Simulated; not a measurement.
# InPTb4, r2SCAN: a self-consistent calculation at fixed positions

Program: an electronic-structure code (development build), plane waves with its own PAW datasets. The cell is a known structure type with other elements put in, at an estimated volume. It was generated, and needn't be a real material.

## Input

Lengths are in Å, energies in eV and positions fractional. Keys for the starting density, mixing and convergence are left out.

```yaml
crystal:
  lattice:
    - [-3.241239, 3.241239, 4.410758]
    - [3.241239, -3.241239, 4.410758]
    - [3.241239, 3.241239, -4.410758]
  atoms:
    - { symbol: In, position: [0.0, 0.0, 0.0] }
    - { symbol: P, position: [0.25, 0.75, 0.5] }
    - { symbol: Tb, position: [0.368, 0.3899, 0.4979] }
    - { symbol: Tb, position: [0.6101, 0.108, 0.9781] }
    - { symbol: Tb, position: [0.892, 0.8701, 0.5021] }
    - { symbol: Tb, position: [0.1299, 0.632, 0.0219] }
kpoints:
  mp_grid: { grid: [4, 4, 4], shift: [0.0, 0.0, 0.0] }
magnetization:
  spin_polarized: false
scf:
  occupations: { method: gaussian, width: 0.0171 }
  lower_state_search: standard
hamiltonian:
  pseudopotentials: { kind: paw }
  xc: r2scan
basis:
  ecutwfc: 500
```

## Result

- Free energy: -46173.5317 eV per cell, -7695.5886 eV per atom (its zero depends on the PAW datasets)
- Energy extrapolated to zero smearing: -46173.5313 eV per cell
- Valence electrons: 94
- k-points at the start of the run: 14
- Spin: not polarised

Electrons near each atom are the smooth valence density's integral over a sphere (radii in Å: In 1.40, P 1.39, Tb 1.40). The spheres may overlap, only waves up to 11 Å⁻¹ are summed, and the values aren't ionic charges.

| Atom | Electrons |
|---|---|
| In 1 | 12.15 |
| P 2 | 5.18 |
| Tb 3 | 16.96 |
| Tb 4 | 16.96 |
| Tb 5 | 16.96 |
| Tb 6 | 16.96 |

Long-wave Fourier components of the smooth valence density, as its integral over the cell times exp(-iG·r), in electrons:

| h k l | d, Å | Re | Im |
|---|---|---|---|
| 0 1 0 | 5.224 | 11.1 | 6.90 |
| 0 1 -1 | 5.224 | 11.1 | -6.90 |
| 1 0 0 | 5.224 | 11.1 | -6.90 |
| 1 0 -1 | 5.224 | 11.1 | 6.90 |
| 0 0 1 | 4.584 | 6.49 | 0.00 |
| 1 -1 0 | 4.584 | 6.49 | 0.00 |
| 1 1 -1 | 4.411 | 2.95 | 0.00 |
| 1 -1 1 | 3.241 | -38.1 | 0.00 |
| 1 -1 -1 | 3.241 | -38.1 | 0.00 |
| 0 2 -1 | 3.178 | 10.3 | -47.9 |
| 1 1 0 | 3.178 | 10.3 | 47.9 |
| 1 1 -2 | 3.178 | 10.3 | 47.9 |
| 2 0 -1 | 3.178 | 10.3 | -47.9 |
| 0 1 1 | 2.754 | 10.6 | 1.01 |

This state isn't known to be the ground state.
